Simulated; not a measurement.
# Ga11N12, r2SCAN: a self-consistent calculation at fixed positions

Program: an electronic-structure code (development build), plane waves with its own PAW datasets. The cell is a crystal's, with a point defect. It was generated, and needn't be a real material.

## Input

Lengths are in Å, energies in eV and positions fractional. Keys for the starting density, mixing and convergence are left out.

```yaml
crystal:
  lattice:
    - [0.0, 4.48971028, 4.48971028]
    - [4.48971028, 0.0, 4.48971028]
    - [6.73456542, 6.73456542, 0.0]
  atoms:
    - { symbol: Ga, position: [0.0, 0.0, 0.333333333] }
    - { symbol: Ga, position: [0.0, 0.0, 0.666666667] }
    - { symbol: Ga, position: [0.0, 0.5, 0.0] }
    - { symbol: Ga, position: [0.0, 0.5, 0.333333333] }
    - { symbol: Ga, position: [0.0, 0.5, 0.666666667] }
    - { symbol: Ga, position: [0.5, 0.0, 0.0] }
    - { symbol: Ga, position: [0.5, 0.0, 0.333333333] }
    - { symbol: Ga, position: [0.5, 0.0, 0.666666667] }
    - { symbol: Ga, position: [0.5, 0.5, 0.0] }
    - { symbol: Ga, position: [0.5, 0.5, 0.333333333] }
    - { symbol: Ga, position: [0.5, 0.5, 0.666666667] }
    - { symbol: "N", position: [0.12434533, 0.12434533, 0.082896887], spin: 0.25 }
    - { symbol: "N", position: [0.125, 0.125, 0.416666667] }
    - { symbol: "N", position: [0.12434533, 0.12434533, 0.75130934], spin: 0.25 }
    - { symbol: "N", position: [0.12434533, 0.62696401, 0.082896887], spin: 0.25 }
    - { symbol: "N", position: [0.125, 0.625, 0.416666667] }
    - { symbol: "N", position: [0.125, 0.625, 0.75] }
    - { symbol: "N", position: [0.62696401, 0.12434533, 0.082896887], spin: 0.25 }
    - { symbol: "N", position: [0.625, 0.125, 0.416666667] }
    - { symbol: "N", position: [0.625, 0.125, 0.75] }
    - { symbol: "N", position: [0.625, 0.625, 0.083333333] }
    - { symbol: "N", position: [0.625, 0.625, 0.416666667] }
    - { symbol: "N", position: [0.625, 0.625, 0.75] }
kpoints:
  mp_grid: { grid: [4, 4, 3], shift: [0.0, 0.0, 0.0] }
magnetization:
  spin_polarized: true
scf:
  occupations: { method: gaussian, width: 0.0371 }
hamiltonian:
  pseudopotentials: { kind: paw }
  xc: r2scan
basis:
  ecutwfc: 500
total_charge: -2
```

## Result

- Free energy: -46299.7959 eV per cell, -2013.0346 eV per atom (its zero depends on the PAW datasets)
- Energy extrapolated to zero smearing: -46299.7947 eV per cell
- Valence electrons: 205
- k-points at the start of the run: 17
- Spin: collinear

Electrons near each atom are the smooth valence density's integral over a sphere (radii in Å: Ga 1.40, N 1.02). The spheres may overlap, only waves up to 11 Å⁻¹ are summed, and the values aren't ionic charges. The spin moments are the program's own, from other spheres that don't overlap.

| Atom | Electrons | Spin moment, μB |
|---|---|---|
| Ga 1 | 13.09 | 0.00 |
| Ga 2 | 13.10 | 0.00 |
| Ga 3 | 13.05 | 0.00 |
| Ga 4 | 13.07 | 0.00 |
| Ga 5 | 13.09 | 0.00 |
| Ga 6 | 13.05 | 0.00 |
| Ga 7 | 13.07 | 0.00 |
| Ga 8 | 13.09 | 0.00 |
| Ga 9 | 13.04 | 0.00 |
| Ga 10 | 13.08 | 0.00 |
| Ga 11 | 13.09 | 0.00 |
| N 12 | 4.87 | 0.30 |
| N 13 | 5.08 | 0.01 |
| N 14 | 4.92 | 0.01 |
| N 15 | 4.87 | 0.27 |
| N 16 | 5.08 | 0.00 |
| N 17 | 5.08 | 0.00 |
| N 18 | 4.87 | 0.27 |
| N 19 | 5.08 | 0.00 |
| N 20 | 5.08 | 0.00 |
| N 21 | 5.08 | 0.00 |
| N 22 | 5.08 | 0.00 |
| N 23 | 5.08 | 0.00 |

Long-wave Fourier components of the smooth valence density, as its integral over the cell times exp(-iG·r), in electrons:

| h k l | d, Å | Re | Im |
|---|---|---|---|
| 0 0 1 | 7.776 | -11.8 | 0.07 |
| 1 1 1 | 5.499 | -11.0 | 0.00 |
| 0 1 0 | 5.184 | -10.8 | -0.09 |
| 0 1 1 | 5.184 | -10.9 | 0.07 |
| 1 0 0 | 5.184 | -10.8 | -0.09 |
| 1 0 1 | 5.184 | -10.9 | 0.07 |
| 1 1 0 | 4.490 | -10.5 | -0.07 |
| 1 1 2 | 4.490 | -10.5 | 0.10 |
| 0 0 2 | 3.888 | -10.0 | -0.07 |
| 0 1 2 | 3.772 | -9.88 | 0.07 |
| 0 1 -1 | 3.772 | -9.92 | -0.01 |
| 1 0 2 | 3.772 | -9.88 | 0.07 |
| 1 0 -1 | 3.772 | -9.92 | -0.01 |
| 1 1 3 | 3.175 | -9.20 | 0.01 |

This state isn't known to be the ground state.
